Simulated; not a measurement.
# Sr4Ag8, a composed functional: a self-consistent calculation at fixed positions

Program: an electronic-structure code (development build), plane waves with its own PAW datasets. The cell is disordered. It was generated, and needn't be a real material.

## Input

Lengths are in Å, energies in eV and positions fractional. Keys for the starting density, mixing and convergence are left out.

```yaml
crystal:
  lattice:
    - [6.236051, -1.038457, 0.449094]
    - [0.58651, 6.72962, -0.64991]
    - [-1.510577, 0.511609, 8.085244]
  atoms:
    - { symbol: Sr, position: [0.469526, 0.422186, 0.511761] }
    - { symbol: Sr, position: [0.932975, 0.992989, 0.076467] }
    - { symbol: Sr, position: [0.762222, 0.864132, 0.44147] }
    - { symbol: Sr, position: [0.108332, 0.464857, 0.006198] }
    - { symbol: Ag, position: [0.408998, 0.086184, 0.234722] }
    - { symbol: Ag, position: [0.070916, 0.111423, 0.730268] }
    - { symbol: Ag, position: [0.771214, 0.681205, 0.784783] }
    - { symbol: Ag, position: [0.466674, 0.79711, 0.989625] }
    - { symbol: Ag, position: [0.541038, 0.054258, 0.732445] }
    - { symbol: Ag, position: [0.962456, 0.386325, 0.483048] }
    - { symbol: Ag, position: [0.191759, 0.714968, 0.685645] }
    - { symbol: Ag, position: [0.681016, 0.46951, 0.174926] }
kpoints:
  mp_grid: { grid: [3, 3, 3], shift: [0.0, 0.5, 0.0] }
magnetization:
  spin_polarized: false
scf:
  occupations: { method: cold, width: 0.2977 }
  lower_state_search: "off"
hamiltonian:
  pseudopotentials: { kind: paw }
  xc: { exchange: { slater: 0.74, rpw86: 0.26 }, correlation: pbe }
basis:
  ecutwfc: 420
```

## Result

- Free energy: -73511.1659 eV per cell, -6125.9305 eV per atom (its zero depends on the PAW datasets)
- Energy extrapolated to zero smearing: -73511.1634 eV per cell
- Valence electrons: 192
- k-points at the start of the run: 14
- Spin: not polarised

Electrons near each atom are the smooth valence density's integral over a sphere (radii in Å: Sr 1.40, Ag 1.40). The spheres may overlap, only waves up to 11 Å⁻¹ are summed, and the values aren't ionic charges.

| Atom | Electrons |
|---|---|
| Sr 1 | 8.03 |
| Sr 2 | 8.03 |
| Sr 3 | 8.02 |
| Sr 4 | 8.01 |
| Ag 5 | 17.96 |
| Ag 6 | 17.95 |
| Ag 7 | 18.01 |
| Ag 8 | 18.00 |
| Ag 9 | 17.91 |
| Ag 10 | 17.93 |
| Ag 11 | 17.98 |
| Ag 12 | 17.92 |

Long-wave Fourier components of the smooth valence density, as its integral over the cell times exp(-iG·r), in electrons:

| h k l | d, Å | Re | Im |
|---|---|---|---|
| 0 0 1 | 8.166 | 2.15 | 28.2 |
| 0 1 0 | 6.750 | 6.72 | 9.58 |
| 1 0 0 | 6.265 | -8.26 | 9.36 |
| 0 1 -1 | 5.361 | 33.8 | 5.51 |
| 1 0 -1 | 5.303 | -30.3 | -18.4 |
| 0 1 1 | 5.058 | -15.2 | 34.4 |
| 1 -1 0 | 4.815 | -13.8 | -6.78 |
| 1 0 1 | 4.694 | -10.6 | 20.8 |
| 1 1 0 | 4.397 | -24.7 | -28.1 |
| 1 -1 -1 | 4.250 | 23.2 | 3.65 |
| 1 1 -1 | 4.094 | 8.44 | -13.6 |
| 0 0 2 | 4.083 | -27.0 | -23.7 |
| 1 -1 1 | 4.053 | -10.2 | 1.13 |
| 1 1 1 | 3.682 | -5.83 | -14.8 |

This state isn't known to be the ground state.
